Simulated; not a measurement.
# Pr2Hg2, PBE: a self-consistent calculation at fixed positions

Program: an electronic-structure code (development build), plane waves with its own PAW datasets. The cell matches entry 1523854 of the Crystallography Open Database, at 0.994 times its volume per atom.

## Input

Lengths are in Å, energies in eV and positions fractional. Keys for the starting density, mixing and convergence are left out.

```yaml
crystal:
  lattice:
    - [7.5817445, 0.0, 0.0]
    - [0.0, 3.79087225, 0.0]
    - [0.0, 0.0, 3.79087225]
  atoms:
    - { symbol: Pr, position: [0.25, 0.5, 0.5], spin: 2.0 }
    - { symbol: Pr, position: [0.75, 0.5, 0.5], spin: 2.0 }
    - { symbol: Hg, position: [0.0, 0.0, 0.0], spin: 0.0 }
    - { symbol: Hg, position: [0.5, 0.0, 0.0], spin: 0.0 }
kpoints:
  mp_grid: { grid: [3, 5, 5], shift: [0.0, 0.5, 0.5] }
magnetization:
  spin_polarized: true
scf:
  occupations: { method: fermi_dirac }
hamiltonian:
  pseudopotentials: { kind: paw }
  xc: pbe
basis:
  ecutwfc: 420
```

## Result

- Free energy: -41497.9802 eV per cell, -10374.4950 eV per atom (its zero depends on the PAW datasets)
- Energy extrapolated to zero smearing: -41497.7675 eV per cell
- Valence electrons: 66
- k-points at the start of the run: 38 (the crystal's symmetry wasn't imposed)
- Spin: collinear
- Total spin moment of the cell: about 5.3 μB

Electrons near each atom are the smooth valence density's integral over a sphere (radii in Å: Pr 1.40, Hg 1.40). The spheres may overlap, only waves up to 11 Å⁻¹ are summed, and the values aren't ionic charges. The spin moments are the program's own, from other spheres that don't overlap.

| Atom | Electrons | Spin moment, μB |
|---|---|---|
| Pr 1 | 10.45 | 2.37 |
| Pr 2 | 10.45 | 2.37 |
| Hg 3 | 18.68 | 0.04 |
| Hg 4 | 18.68 | 0.04 |

Long-wave Fourier components of the smooth valence density, as its integral over the cell times exp(-iG·r), in electrons:

| h k l | d, Å | Re | Im |
|---|---|---|---|
| 0 0 1 | 3.791 | 14.7 | 0.00 |
| 0 1 0 | 3.791 | 14.7 | 0.00 |
| 2 0 0 | 3.791 | 14.7 | 0.00 |
| 0 1 1 | 2.681 | 32.0 | 0.00 |
| 0 1 -1 | 2.681 | 32.0 | 0.00 |
| 2 0 1 | 2.681 | 32.0 | 0.00 |
| 2 0 -1 | 2.681 | 32.0 | 0.00 |
| 2 1 0 | 2.681 | 32.0 | 0.00 |
| 2 -1 0 | 2.681 | 32.0 | 0.00 |
| 2 1 1 | 2.189 | 11.1 | 0.00 |
| 2 1 -1 | 2.189 | 11.1 | 0.00 |
| 2 -1 1 | 2.189 | 11.1 | 0.00 |
| 2 -1 -1 | 2.189 | 11.1 | 0.00 |
| 0 0 2 | 1.895 | 18.3 | 0.00 |

This state isn't known to be the ground state. An open f shell has many self-consistent states, and a run often ends in a higher one.
